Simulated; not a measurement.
# K2Si8Sn4, r2SCAN: a self-consistent calculation at fixed positions

Program: an electronic-structure code (development build), plane waves with its own PAW datasets. The cell is a known structure type with other elements put in, at an estimated volume, with no exact symmetry. It was generated, and needn't be a real material.

## Input

Lengths are in Å, energies in eV and positions fractional. Keys for the starting density, mixing and convergence are left out.

```yaml
crystal:
  lattice:
    - [-4.34738074, 4.35763058, 3.99902269]
    - [4.32238804, -4.32779402, 3.93970849]
    - [4.32446773, 4.30488101, -3.9667455]
  atoms:
    - { symbol: K, position: [0.454454, 0.017547, 0.519172] }
    - { symbol: K, position: [0.953576, 0.417442, 0.456254] }
    - { symbol: Si, position: [0.201198, 0.179522, 0.299804] }
    - { symbol: Si, position: [0.7947, 0.100602, 0.987383] }
    - { symbol: Si, position: [0.920513, 0.900764, 0.663064] }
    - { symbol: Si, position: [0.052785, 0.772859, 0.014627] }
    - { symbol: Si, position: [0.782009, 0.498103, 0.056227] }
    - { symbol: Si, position: [0.296862, 0.267083, 0.756258] }
    - { symbol: Si, position: [0.48859, 0.752869, 0.002604] }
    - { symbol: Si, position: [0.562607, 0.584611, 0.33177] }
    - { symbol: Sn, position: [0.667268, 0.634268, 0.717043] }
    - { symbol: Sn, position: [0.426123, 0.128139, 0.015344] }
    - { symbol: Sn, position: [0.871158, 0.843577, 0.223501] }
    - { symbol: Sn, position: [0.152972, 0.455635, 0.013994] }
kpoints:
  mp_grid: { grid: [3, 3, 3], shift: [0.5, 0.5, 0.5] }
magnetization:
  spin_polarized: false
scf:
  occupations: { method: fermi_dirac }
  lower_state_search: "off"
hamiltonian:
  pseudopotentials: { kind: paw }
  xc: r2scan
basis:
  ecutwfc: 500
```

## Result

- Free energy: -32338.7324 eV per cell, -2309.9095 eV per atom (its zero depends on the PAW datasets)
- Energy extrapolated to zero smearing: -32338.6187 eV per cell
- Valence electrons: 106
- k-points at the start of the run: 14
- Spin: not polarised

Electrons near each atom are the smooth valence density's integral over a sphere (radii in Å: K 1.40, Si 1.40, Sn 1.40). The spheres may overlap, only waves up to 11 Å⁻¹ are summed, and the values aren't ionic charges.

| Atom | Electrons |
|---|---|
| K 1 | 7.92 |
| K 2 | 7.90 |
| Si 3 | 3.31 |
| Si 4 | 3.18 |
| Si 5 | 3.41 |
| Si 6 | 3.68 |
| Si 7 | 3.77 |
| Si 8 | 3.26 |
| Si 9 | 3.34 |
| Si 10 | 3.32 |
| Sn 11 | 12.57 |
| Sn 12 | 12.36 |
| Sn 13 | 12.97 |
| Sn 14 | 12.39 |

Long-wave Fourier components of the smooth valence density, as its integral over the cell times exp(-iG·r), in electrons:

| h k l | d, Å | Re | Im |
|---|---|---|---|
| 1 -1 0 | 6.136 | 11.2 | -6.88 |
| 0 0 1 | 6.104 | 16.5 | -4.45 |
| 1 0 0 | 5.874 | -0.40 | 5.30 |
| 1 0 -1 | 5.866 | 1.43 | 1.86 |
| 0 1 -1 | 5.831 | -1.60 | 2.98 |
| 0 1 0 | 5.830 | -2.84 | 4.06 |
| 1 -1 1 | 4.331 | 0.90 | 2.93 |
| 1 -1 -1 | 4.323 | -0.04 | -0.38 |
| 1 1 -1 | 3.969 | -18.1 | 17.5 |
| 2 -1 0 | 3.499 | 6.14 | 28.3 |
| 2 -1 -1 | 3.496 | 8.75 | 16.0 |
| 1 0 1 | 3.480 | -1.60 | -21.3 |
| 1 0 -2 | 3.475 | -8.47 | -23.1 |
| 1 -2 1 | 3.473 | 1.60 | -19.6 |

This state isn't known to be the ground state.
